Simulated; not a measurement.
# O8YCu4Ba2, PBE: a self-consistent calculation at fixed positions

Program: an electronic-structure code (development build), plane waves with its own PAW datasets. The cell matches entry 1534756 of the Crystallography Open Database, at 0.962 times its volume per atom.

## Input

Lengths are in Å, energies in eV and positions fractional. Keys for the starting density, mixing and convergence are left out.

```yaml
crystal:
  lattice:
    - [-3.78876145, 0.0, 0.0]
    - [0.0, -1.90933403, 13.42391761]
    - [0.0, 1.90933403, 13.42391761]
  atoms:
    - { symbol: O, position: [0.0, 0.14528, 0.14528] }
    - { symbol: O, position: [0.0, 0.85472, 0.85472] }
    - { symbol: O, position: [0.0, 0.71819, 0.71819] }
    - { symbol: O, position: [0.0, 0.28181, 0.28181] }
    - { symbol: "Y", position: [0.5, 0.5, 0.5] }
    - { symbol: Cu, position: [0.0, 0.06155, 0.06155] }
    - { symbol: Cu, position: [0.0, 0.93845, 0.93845] }
    - { symbol: O, position: [0.5, 0.05248, 0.05248] }
    - { symbol: O, position: [0.5, 0.94752, 0.94752] }
    - { symbol: Ba, position: [0.5, 0.63485, 0.63485] }
    - { symbol: Ba, position: [0.5, 0.36515, 0.36515] }
    - { symbol: O, position: [0.0, 0.55227, 0.55227] }
    - { symbol: O, position: [0.0, 0.44773, 0.44773] }
    - { symbol: Cu, position: [0.0, 0.21299, 0.21299] }
    - { symbol: Cu, position: [0.0, 0.78701, 0.78701] }
kpoints:
  mp_grid: { grid: [5, 5, 5], shift: [0.5, 0.5, 0.5] }
magnetization:
  spin_polarized: true
scf:
  occupations: { method: fermi_dirac }
hamiltonian:
  pseudopotentials: { kind: paw }
  xc: pbe
total_charge: 2
basis:
  ecutwfc: 420
```

## Result

- Free energy: -46813.8805 eV per cell, -3120.9254 eV per atom (its zero depends on the PAW datasets)
- Energy extrapolated to zero smearing: -46813.7411 eV per cell
- Valence electrons: 153
- k-points at the start of the run: 27
- Spin: collinear, with every site's spin moment under 0.01 μB

Electrons near each atom are the smooth valence density's integral over a sphere (radii in Å: O 0.95, Y 1.40, Cu 1.40, Ba 1.40). The spheres may overlap, only waves up to 11 Å⁻¹ are summed, and the values aren't ionic charges.

| Atom | Electrons |
|---|---|
| O 1 | 5.59 |
| O 2 | 5.59 |
| O 3 | 5.61 |
| O 4 | 5.61 |
| Y 5 | 9.00 |
| Cu 6 | 19.19 |
| Cu 7 | 19.19 |
| O 8 | 5.66 |
| O 9 | 5.66 |
| Ba 10 | 7.35 |
| Ba 11 | 7.35 |
| O 12 | 5.66 |
| O 13 | 5.66 |
| Cu 14 | 19.42 |
| Cu 15 | 19.42 |

Long-wave Fourier components of the smooth valence density, as its integral over the cell times exp(-iG·r), in electrons:

| h k l | d, Å | Re | Im |
|---|---|---|---|
| 0 1 1 | 13.424 | 6.36 | 0.00 |
| 0 2 2 | 6.712 | 19.7 | 0.00 |
| 0 3 3 | 4.475 | -21.2 | 0.00 |
| 1 0 0 | 3.789 | 66.3 | 0.00 |
| 0 0 1 | 3.781 | 27.3 | 0.00 |
| 0 1 0 | 3.781 | 27.3 | 0.00 |
| 1 1 1 | 3.646 | -22.3 | 0.00 |
| 1 -1 -1 | 3.646 | -22.3 | 0.00 |
| 0 1 2 | 3.512 | -9.79 | 0.00 |
| 0 2 1 | 3.512 | -9.79 | 0.00 |
| 0 4 4 | 3.356 | -37.2 | 0.00 |
| 1 2 2 | 3.299 | 18.9 | 0.00 |
| 1 -2 -2 | 3.299 | 18.9 | 0.00 |
| 0 2 3 | 3.112 | 5.21 | 0.00 |

This state isn't known to be the ground state.
